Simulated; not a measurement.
# Sb, a composed functional: a self-consistent calculation at fixed positions

Program: an electronic-structure code (development build), plane waves with its own PAW datasets. The system is an isolated atom, molecule or cluster in a periodic box.

## Input

Lengths are in Å, energies in eV and positions fractional. Keys for the starting density, mixing and convergence are left out.

```yaml
crystal:
  lattice:
    - [9.733047, 0.0, 0.0]
    - [0.0, 8.730458, 0.0]
    - [0.0, 0.0, 9.99456]
  atoms:
    - { symbol: Sb, position: [0.911847, 0.988701, 0.897318] }
kpoints:
  mp_grid: { grid: [1, 1, 1], shift: [0.0, 0.0, 0.0] }
magnetization:
  spin_polarized: false
scf:
  occupations: { method: methfessel_paxton, width: 0.0275 }
  lower_state_search: "off"
hamiltonian:
  pseudopotentials: { kind: paw }
  xc:
    exchange: { pbe: { weight: 1.0, kappa: 0.461, mu: 0.1275 } }
    correlation: pbesol
basis:
  ecutwfc: 420
```

## Result

- Free energy: -6402.6962 eV per cell, -6402.6962 eV per atom (its zero depends on the PAW datasets)
- Energy extrapolated to zero smearing: -6402.6904 eV per cell
- Valence electrons: 15
- k-points at the start of the run: 1
- Spin: not polarised

Electrons near each atom are the smooth valence density's integral over a sphere (radii in Å: Sb 1.40). The spheres may overlap, only waves up to 11 Å⁻¹ are summed, and the values aren't ionic charges.

| Atom | Electrons |
|---|---|
| Sb 1 | 12.80 |

Long-wave Fourier components of the smooth valence density, as its integral over the cell times exp(-iG·r), in electrons:

| h k l | d, Å | Re | Im |
|---|---|---|---|
| 0 0 1 | 9.995 | 11.3 | 8.47 |
| 1 0 0 | 9.733 | 11.9 | 7.39 |
| 0 1 0 | 8.730 | 13.8 | 0.98 |
| 1 0 1 | 6.973 | 4.81 | 12.3 |
| 1 0 -1 | 6.973 | 13.2 | -1.21 |
| 0 1 1 | 6.575 | 9.85 | 8.58 |
| 0 1 -1 | 6.575 | 11.0 | -7.10 |
| 1 1 0 | 6.499 | 10.6 | 7.62 |
| 1 -1 0 | 6.499 | 11.5 | 6.05 |
| 1 1 1 | 5.448 | 3.66 | 11.8 |
| 1 1 -1 | 5.448 | 12.3 | -0.25 |
| 1 -1 1 | 5.448 | 5.29 | 11.2 |
| 1 -1 -1 | 5.448 | 12.2 | -1.99 |
| 0 0 2 | 4.997 | 3.31 | 11.5 |

This state isn't known to be the ground state.
